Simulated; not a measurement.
# Au3, PBE: a self-consistent calculation at fixed positions

Program: an electronic-structure code (development build), plane waves with its own PAW datasets. The cell is a known structure type with other elements put in, then strained and with its atoms displaced. It was generated, and needn't be a real material.

## Input

Lengths are in Å, energies in eV and positions fractional. Keys for the starting density, mixing and convergence are left out.

```yaml
crystal:
  lattice:
    - [-0.009719, 3.494903, -0.012605]
    - [3.538656, -0.009719, 0.044142]
    - [1.710807, 1.757916, -4.221052]
  atoms:
    - { symbol: Au, position: [0.320707, 0.430497, 0.303055] }
    - { symbol: Au, position: [0.682647, 0.636054, 0.6866] }
    - { symbol: Au, position: [0.991345, 0.940096, 0.044363] }
kpoints:
  mp_grid: { grid: [6, 6, 4], shift: [0.0, 0.5, 0.0] }
magnetization:
  spin_polarized: false
scf:
  occupations: { method: fermi_dirac }
  lower_state_search: "off"
hamiltonian:
  pseudopotentials: { kind: paw }
  xc: pbe
basis:
  ecutwfc: 420
```

## Result

- Free energy: -39446.6571 eV per cell, -13148.8857 eV per atom (its zero depends on the PAW datasets)
- Energy extrapolated to zero smearing: -39446.6414 eV per cell
- Valence electrons: 57
- k-points at the start of the run: 72
- Spin: not polarised

Electrons near each atom are the smooth valence density's integral over a sphere (radii in Å: Au 1.40). The spheres may overlap, only waves up to 11 Å⁻¹ are summed, and the values aren't ionic charges.

| Atom | Electrons |
|---|---|
| Au 1 | 18.12 |
| Au 2 | 17.92 |
| Au 3 | 18.07 |

Long-wave Fourier components of the smooth valence density, as its integral over the cell times exp(-iG·r), in electrons:

| h k l | d, Å | Re | Im |
|---|---|---|---|
| 0 0 1 | 4.236 | 3.62 | -4.38 |
| 0 1 0 | 3.294 | -8.01 | 8.86 |
| 1 0 1 | 3.239 | -5.23 | -3.17 |
| 0 1 1 | 3.236 | 5.63 | 2.42 |
| 1 0 0 | 3.223 | 1.97 | 0.80 |
| 1 -1 0 | 2.493 | 25.8 | 0.30 |
| 1 1 1 | 2.480 | 28.1 | -2.07 |
| 0 1 -1 | 2.235 | 20.4 | 1.72 |
| 1 0 2 | 2.204 | 22.3 | -3.15 |
| 1 0 -1 | 2.189 | 23.9 | 1.96 |
| 0 1 2 | 2.180 | 23.9 | -3.77 |
| 1 -1 1 | 2.170 | 8.64 | -4.12 |
| 1 1 0 | 2.152 | 3.97 | 4.06 |
| 1 1 2 | 2.128 | 0.09 | 0.20 |

This state isn't known to be the ground state.
